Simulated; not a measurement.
# BrCu, r2SCAN +U: a self-consistent calculation at fixed positions

Program: an electronic-structure code (development build), plane waves with its own PAW datasets. The cell is a known structure type with other elements put in, at an estimated volume. It was generated, and needn't be a real material.

## Input

Lengths are in Å, energies in eV and positions fractional. Keys for the starting density, mixing and convergence are left out.

```yaml
crystal:
  lattice:
    - [3.64381, 0.0, 0.0]
    - [0.0, 3.64381, 0.0]
    - [0.0, 0.0, 3.64381]
  atoms:
    - { symbol: Br, position: [0.0, 0.0, 0.0] }
    - { symbol: Cu, position: [0.5, 0.5, 0.5] }
kpoints:
  mp_grid: { grid: [5, 5, 5], shift: [0.0, 0.0, 0.0] }
magnetization:
  spin_polarized: false
scf:
  occupations: { method: tetrahedron }
  lower_state_search: "off"
hamiltonian:
  pseudopotentials: { kind: paw }
  xc: r2scan
  hubbard:
    projectors: all-electron-ortho-atomic
    sites: [{ species: Cu, l: d, u: 3.03, j: 0.58 }]
basis:
  ecutwfc: 500
```

## Result

- Free energy: -9423.3996 eV per cell, -4711.6998 eV per atom (its zero depends on the PAW datasets)
- Valence electrons: 26
- k-points at the start of the run: 10
- Spin: not polarised

Electrons near each atom are the smooth valence density's integral over a sphere (radii in Å: Br 1.40, Cu 1.40). The spheres may overlap, only waves up to 11 Å⁻¹ are summed, and the values aren't ionic charges.

| Atom | Electrons |
|---|---|
| Br 1 | 6.13 |
| Cu 2 | 17.74 |

Eigenvalues of the Hubbard occupation matrices (for one spin):

- Cu 2 3d: 1.00 1.00 1.00 1.00 1.00

Long-wave Fourier components of the smooth valence density, as the integral over the cell of the density times exp(-iG·r), in electrons:

| h k l | d, Å | Re | Im |
|---|---|---|---|
| 0 0 1 | 3.644 | -11.8 | 0.00 |
| 0 1 0 | 3.644 | -11.8 | 0.00 |
| 1 0 0 | 3.644 | -11.8 | 0.00 |
| 0 1 1 | 2.577 | 15.6 | 0.00 |
| 0 1 -1 | 2.577 | 15.6 | 0.00 |
| 1 0 1 | 2.577 | 15.6 | 0.00 |
| 1 0 -1 | 2.577 | 15.6 | 0.00 |
| 1 1 0 | 2.577 | 15.6 | 0.00 |
| 1 -1 0 | 2.577 | 15.6 | 0.00 |
| 1 1 1 | 2.104 | -11.1 | 0.00 |
| 1 1 -1 | 2.104 | -11.1 | 0.00 |
| 1 -1 1 | 2.104 | -11.1 | 0.00 |
| 1 -1 -1 | 2.104 | -11.1 | 0.00 |
| 0 0 2 | 1.822 | 11.1 | 0.00 |

This state isn't known to be the ground state.
